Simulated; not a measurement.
# Mn2Ca2Ge2, RPBE with spin-orbit coupling: a self-consistent calculation at fixed positions

Program: an electronic-structure code (development build), plane waves with its own PAW datasets. The cell is strained, with displaced atoms. It was generated, and needn't be a real material.

## Input

Lengths are in Å, energies in eV and positions fractional. Keys for the starting density, mixing and convergence are left out.

```yaml
crystal:
  lattice:
    - [4.229628, -0.020956, -0.011105]
    - [-0.020956, 4.174078, 0.006431]
    - [-0.019085, 0.011053, 7.144443]
  atoms:
    - { symbol: Mn, position: [0.002861, 0.991568, 0.009524] }
    - { symbol: Mn, position: [0.501027, 0.4959, 0.994987] }
    - { symbol: Ca, position: [0.503402, 0.99578, 0.674194] }
    - { symbol: Ca, position: [0.996004, 0.484935, 0.336363] }
    - { symbol: Ge, position: [0.500658, 0.005874, 0.222921] }
    - { symbol: Ge, position: [0.001671, 0.498815, 0.767729] }
kpoints:
  mp_grid: { grid: [4, 4, 3], shift: [0.0, 0.0, 0.5] }
magnetization:
  noncollinear: true
  spin_orbit: true
scf:
  occupations: { method: cold, width: 0.0178 }
hamiltonian:
  pseudopotentials: { kind: paw_fr }
  xc: rpbe
basis:
  ecutwfc: 420
```

## Result

- Free energy: -20051.6225 eV per cell, -3341.9371 eV per atom (its zero depends on the PAW datasets)
- Energy extrapolated to zero smearing: -20051.6229 eV per cell
- Valence electrons: 78
- k-points at the start of the run: 26
- Spin: spinor wavefunctions, with every site's spin moment under 0.01 μB

Electrons near each atom are the smooth valence density's integral over a sphere (radii in Å: Mn 1.40, Ca 1.40, Ge 1.40). The spheres may overlap, only waves up to 11 Å⁻¹ are summed, and the values aren't ionic charges.

| Atom | Electrons |
|---|---|
| Mn 1 | 14.32 |
| Mn 2 | 14.33 |
| Ca 3 | 8.52 |
| Ca 4 | 8.49 |
| Ge 5 | 13.06 |
| Ge 6 | 13.03 |

Long-wave Fourier components of the smooth valence density, as the integral over the cell of the density times exp(-iG·r), in electrons:

| h k l | d, Å | Re | Im |
|---|---|---|---|
| 0 0 1 | 7.144 | 23.1 | 0.00 |
| 1 0 0 | 4.229 | 0.00 | 0.12 |
| 0 1 0 | 4.174 | 0.01 | -0.66 |
| 1 0 -1 | 3.648 | -1.18 | -9.15 |
| 1 0 1 | 3.631 | -0.86 | 8.56 |
| 0 1 1 | 3.609 | 0.01 | -10.5 |
| 0 1 -1 | 3.599 | 1.90 | 11.4 |
| 0 0 2 | 3.572 | -4.47 | -1.41 |
| 1 -1 0 | 2.986 | -9.85 | -0.56 |
| 1 1 0 | 2.956 | -9.72 | 0.30 |
| 1 -1 -1 | 2.761 | 22.6 | -0.82 |
| 1 -1 1 | 2.749 | 21.7 | -1.87 |
| 1 0 -2 | 2.736 | 0.26 | -12.1 |
| 1 1 -1 | 2.733 | 22.2 | 1.48 |

This state isn't known to be the ground state.
